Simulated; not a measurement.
# BaCo2As2, a composed functional: a self-consistent calculation at fixed positions

Program: an electronic-structure code (development build), plane waves with its own PAW datasets. The cell is a known structure type with other elements put in, at an estimated volume. It was generated, and needn't be a real material.

## Input

Lengths are in Å, energies in eV and positions fractional. Keys for the starting density, mixing and convergence are left out.

```yaml
crystal:
  lattice:
    - [-2.80481, 2.785175, 0.0]
    - [0.0, 2.785175, 6.474761]
    - [2.80481, 2.785175, 0.0]
  atoms:
    - { symbol: Ba, position: [0.0, 0.0, 0.0] }
    - { symbol: Co, position: [0.75, 0.5, 0.25] }
    - { symbol: Co, position: [0.25, 0.5, 0.75] }
    - { symbol: As, position: [0.64583, 0.70834, 0.64583] }
    - { symbol: As, position: [0.35417, 0.29166, 0.35417] }
kpoints:
  mp_grid: { grid: [5, 3, 5], shift: [0.0, 0.5, 0.0] }
magnetization:
  spin_polarized: false
scf:
  occupations: { method: fermi_dirac, width: 0.0378 }
  lower_state_search: "off"
hamiltonian:
  pseudopotentials: { kind: paw }
  xc: { exchange: { rpw86: 0.29, rpbe: 0.71 }, correlation: pbe }
basis:
  ecutwfc: 420
```

## Result

- Free energy: -25989.2757 eV per cell, -5197.8551 eV per atom (its zero depends on the PAW datasets)
- Energy extrapolated to zero smearing: -25989.2629 eV per cell
- Valence electrons: 74
- k-points at the start of the run: 24
- Spin: not polarised

Electrons near each atom are the smooth valence density's integral over a sphere (radii in Å: Ba 1.40, Co 1.39, As 1.40). The spheres may overlap, only waves up to 11 Å⁻¹ are summed, and the values aren't ionic charges.

| Atom | Electrons |
|---|---|
| Ba 1 | 7.42 |
| Co 2 | 16.75 |
| Co 3 | 16.75 |
| As 4 | 14.28 |
| As 5 | 14.28 |

Long-wave Fourier components of the smooth valence density, as its integral over the cell times exp(-iG·r), in electrons:

| h k l | d, Å | Re | Im |
|---|---|---|---|
| 0 1 0 | 6.475 | -31.1 | 0.00 |
| 0 0 1 | 3.780 | -9.14 | 0.00 |
| 0 1 1 | 3.780 | -9.14 | 0.00 |
| 1 0 0 | 3.780 | -9.14 | 0.00 |
| 1 1 0 | 3.780 | -9.14 | 0.00 |
| 0 2 0 | 3.237 | 11.6 | 0.00 |
| 0 1 -1 | 2.915 | 21.4 | 0.00 |
| 0 2 1 | 2.915 | 21.4 | 0.00 |
| 1 -1 0 | 2.915 | 21.4 | 0.00 |
| 1 2 0 | 2.915 | 21.4 | 0.00 |
| 1 0 -1 | 2.805 | -2.07 | 0.00 |
| 1 1 1 | 2.785 | -2.11 | 0.00 |
| 1 1 -1 | 2.574 | 21.0 | 0.00 |
| 1 -1 -1 | 2.574 | 21.0 | 0.00 |

This state isn't known to be the ground state.
